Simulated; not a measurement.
# AuF5Cu, PBE: a self-consistent calculation at fixed positions

Program: an electronic-structure code (development build), plane waves with its own PAW datasets. The cell is a known structure type with other elements put in, then strained and with its atoms displaced. It was generated, and needn't be a real material.

## Input

Lengths are in Å, energies in eV and positions fractional. Keys for the starting density, mixing and convergence are left out.

```yaml
crystal:
  lattice:
    - [5.743783, 0.002391, -0.000676]
    - [0.035507, 5.15917, -0.000906]
    - [-0.587322, -1.158586, 3.616045]
  atoms:
    - { symbol: Au, position: [0.997494, 0.042558, 0.050667] }
    - { symbol: F, position: [0.142762, 0.283298, 0.804432] }
    - { symbol: F, position: [0.871041, 0.764947, 0.186453] }
    - { symbol: F, position: [0.512971, 0.506136, 0.465637] }
    - { symbol: F, position: [0.694069, 0.162529, 0.874459] }
    - { symbol: F, position: [0.312458, 0.857067, 0.092355] }
    - { symbol: Cu, position: [0.474168, 0.508102, 0.020382] }
kpoints:
  mp_grid: { grid: [3, 4, 5], shift: [0.5, 0.5, 0.5] }
magnetization:
  spin_polarized: false
scf:
  occupations: { method: fermi_dirac, width: 0.0446 }
  lower_state_search: "off"
hamiltonian:
  pseudopotentials: { kind: paw }
  xc: pbe
basis:
  ecutwfc: 420
```

## Result

- Free energy: -23810.2711 eV per cell, -3401.4673 eV per atom (its zero depends on the PAW datasets)
- Energy extrapolated to zero smearing: -23810.2614 eV per cell
- Valence electrons: 73
- k-points at the start of the run: 30
- Spin: not polarised

Electrons near each atom are the smooth valence density's integral over a sphere (radii in Å: Au 1.40, F 0.96, Cu 1.40). The spheres may overlap, only waves up to 11 Å⁻¹ are summed, and the values aren't ionic charges.

| Atom | Electrons |
|---|---|
| Au 1 | 18.11 |
| F 2 | 6.66 |
| F 3 | 6.71 |
| F 4 | 6.74 |
| F 5 | 6.67 |
| F 6 | 6.66 |
| Cu 7 | 18.91 |

Long-wave Fourier components of the smooth valence density, as its integral over the cell times exp(-iG·r), in electrons:

| h k l | d, Å | Re | Im |
|---|---|---|---|
| 1 0 0 | 5.671 | -3.57 | -2.27 |
| 0 1 0 | 4.913 | -1.70 | -3.27 |
| 1 -1 0 | 3.792 | 31.1 | 7.30 |
| 1 1 0 | 3.639 | 31.3 | -1.03 |
| 0 0 1 | 3.616 | 35.3 | -6.27 |
| 0 1 -1 | 3.459 | -8.38 | 0.12 |
| 1 0 -1 | 3.294 | 1.06 | -2.03 |
| 1 1 -1 | 3.128 | 21.9 | 6.31 |
| 1 0 1 | 2.851 | 2.45 | -3.93 |
| 2 0 0 | 2.836 | 20.4 | 4.42 |
| 1 -1 1 | 2.805 | 6.22 | -2.05 |
| 0 1 1 | 2.562 | 18.1 | -2.81 |
| 2 -1 0 | 2.501 | 3.17 | -0.70 |
| 1 -1 -1 | 2.462 | 18.2 | 12.0 |

This state isn't known to be the ground state.
